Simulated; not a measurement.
# O7SrNb2Li2, r2SCAN: a self-consistent calculation at fixed positions

Program: an electronic-structure code (development build), plane waves with its own PAW datasets. The cell matches entry 7221012 of the Crystallography Open Database, at 1.018 times its volume per atom.

## Input

Lengths are in Å, energies in eV and positions fractional. Keys for the starting density, mixing and convergence are left out.

```yaml
crystal:
  lattice:
    - [-2.81398, 2.817703, 0.0]
    - [2.81398, 0.0, 9.060333]
    - [2.81398, 2.817703, 0.0]
  atoms:
    - { symbol: O, position: [0.2855, 0.571, 0.7145] }
    - { symbol: O, position: [0.7145, 0.429, 0.2855] }
    - { symbol: Sr, position: [0.0, 0.0, 0.0] }
    - { symbol: O, position: [0.5, 0.0, 0.5] }
    - { symbol: Nb, position: [0.38456, 0.76912, 0.61544] }
    - { symbol: Nb, position: [0.61544, 0.23088, 0.38456] }
    - { symbol: Li, position: [0.25, 0.5, 0.25] }
    - { symbol: Li, position: [0.75, 0.5, 0.75] }
    - { symbol: O, position: [0.1073, 0.2146, 0.3927] }
    - { symbol: O, position: [0.3927, 0.7854, 0.1073] }
    - { symbol: O, position: [0.8927, 0.7854, 0.6073] }
    - { symbol: O, position: [0.6073, 0.2146, 0.8927] }
kpoints:
  mp_grid: { grid: [5, 2, 5], shift: [0.0, 0.0, 0.0] }
magnetization:
  spin_polarized: false
scf:
  occupations: { method: fermi_dirac }
  lower_state_search: "off"
hamiltonian:
  pseudopotentials: { kind: paw }
  xc: r2scan
basis:
  ecutwfc: 500
```

## Result

- Free energy: -17089.3212 eV per cell, -1424.1101 eV per atom (its zero depends on the PAW datasets)
- Energy extrapolated to zero smearing: -17089.3212 eV per cell
- Valence electrons: 84
- k-points at the start of the run: 18
- Spin: not polarised

Electrons near each atom are the smooth valence density's integral over a sphere (radii in Å: O 0.95, Sr 1.40, Nb 1.40, Li 1.40). The spheres may overlap, only waves up to 11 Å⁻¹ are summed, and the values aren't ionic charges.

| Atom | Electrons |
|---|---|
| O 1 | 5.84 |
| O 2 | 5.84 |
| Sr 3 | 8.02 |
| O 4 | 5.78 |
| Nb 5 | 12.22 |
| Nb 6 | 12.22 |
| Li 7 | 3.06 |
| Li 8 | 3.06 |
| O 9 | 5.80 |
| O 10 | 5.80 |
| O 11 | 5.80 |
| O 12 | 5.80 |

Long-wave Fourier components of the smooth valence density, as the integral over the cell of the density times exp(-iG·r), in electrons:

| h k l | d, Å | Re | Im |
|---|---|---|---|
| 0 1 0 | 9.060 | 6.72 | 0.00 |
| 0 2 0 | 4.530 | -13.9 | 0.00 |
| 0 0 1 | 3.889 | -13.9 | 0.00 |
| 0 1 1 | 3.889 | -13.9 | 0.00 |
| 1 0 0 | 3.889 | -13.9 | 0.00 |
| 1 -1 0 | 3.889 | -13.9 | 0.00 |
| 0 1 -1 | 3.325 | 14.6 | 0.00 |
| 0 2 1 | 3.325 | 14.6 | 0.00 |
| 1 1 0 | 3.325 | 14.6 | 0.00 |
| 1 -2 0 | 3.325 | 14.6 | 0.00 |
| 0 3 0 | 3.020 | -12.5 | 0.00 |
| 1 0 1 | 2.818 | 8.72 | 0.00 |
| 1 -1 -1 | 2.814 | 8.70 | 0.00 |
| 1 1 1 | 2.691 | 1.80 | 0.00 |

This state isn't known to be the ground state.
